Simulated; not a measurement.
# S6PdTa2, PBE with spin-orbit coupling: a self-consistent calculation at fixed positions

Program: an electronic-structure code (development build), plane waves with its own PAW datasets. The cell is strained, with displaced atoms. It was generated, and needn't be a real material.

## Input

Lengths are in Å, energies in eV and positions fractional. Keys for the starting density, mixing and convergence are left out.

```yaml
crystal:
  lattice:
    - [0.008688, 3.257359, 0.011904]
    - [5.826991, -1.61303, 0.025229]
    - [-1.599231, 1.591812, -8.860977]
  atoms:
    - { symbol: S, position: [0.022714, 0.742981, 0.747906] }
    - { symbol: S, position: [0.980056, 0.17741, 0.263801] }
    - { symbol: Pd, position: [0.023958, 0.99615, 0.01115] }
    - { symbol: S, position: [0.796709, 0.678399, 0.11813] }
    - { symbol: S, position: [0.14468, 0.304111, 0.87562] }
    - { symbol: Ta, position: [0.305987, 0.932604, 0.296473] }
    - { symbol: Ta, position: [0.697789, 0.09759, 0.700381] }
    - { symbol: S, position: [0.357255, 0.235433, 0.537592] }
    - { symbol: S, position: [0.617135, 0.737058, 0.458015] }
kpoints:
  mp_grid: { grid: [6, 3, 2], shift: [0.0, 0.0, 0.5] }
magnetization:
  noncollinear: true
  spin_orbit: true
scf:
  occupations: { method: fermi_dirac }
hamiltonian:
  pseudopotentials: { kind: paw_fr }
  xc: pbe
basis:
  ecutwfc: 420
```

## Result

- Free energy: -32302.0309 eV per cell, -3589.1145 eV per atom (its zero depends on the PAW datasets)
- Energy extrapolated to zero smearing: -32301.9991 eV per cell
- Valence electrons: 80
- k-points at the start of the run: 18
- Spin: spinor wavefunctions, with every site's spin moment under 0.01 μB

Electrons near each atom are the smooth valence density's integral over a sphere (radii in Å: S 1.32, Pd 1.40, Ta 1.40). The spheres may overlap, only waves up to 11 Å⁻¹ are summed, and the values aren't ionic charges.

| Atom | Electrons |
|---|---|
| S 1 | 5.15 |
| S 2 | 5.86 |
| Pd 3 | 17.49 |
| S 4 | 5.45 |
| S 5 | 5.53 |
| Ta 6 | 11.61 |
| Ta 7 | 11.26 |
| S 8 | 5.54 |
| S 9 | 5.31 |

Long-wave Fourier components of the smooth valence density, as its integral over the cell times exp(-iG·r), in electrons:

| h k l | d, Å | Re | Im |
|---|---|---|---|
| 0 0 1 | 8.858 | 6.70 | -1.24 |
| 0 1 0 | 5.733 | 32.1 | -0.96 |
| 0 1 -1 | 5.274 | -1.51 | 5.02 |
| 0 1 1 | 4.455 | 15.4 | -2.34 |
| 0 0 2 | 4.429 | -1.20 | -1.49 |
| 0 1 -2 | 3.864 | 0.89 | 2.48 |
| 0 1 2 | 3.230 | -0.03 | -0.28 |
| 1 0 0 | 3.119 | 11.5 | -1.69 |
| 1 -1 1 | 3.105 | 8.02 | -4.97 |
| 1 -1 0 | 3.060 | 9.39 | -2.52 |
| 1 0 1 | 3.059 | 10.8 | -1.14 |
| 0 0 3 | 2.953 | 15.0 | -2.43 |
| 0 2 -1 | 2.886 | 5.63 | 5.69 |
| 0 2 0 | 2.866 | 5.40 | -3.96 |

This state isn't known to be the ground state.
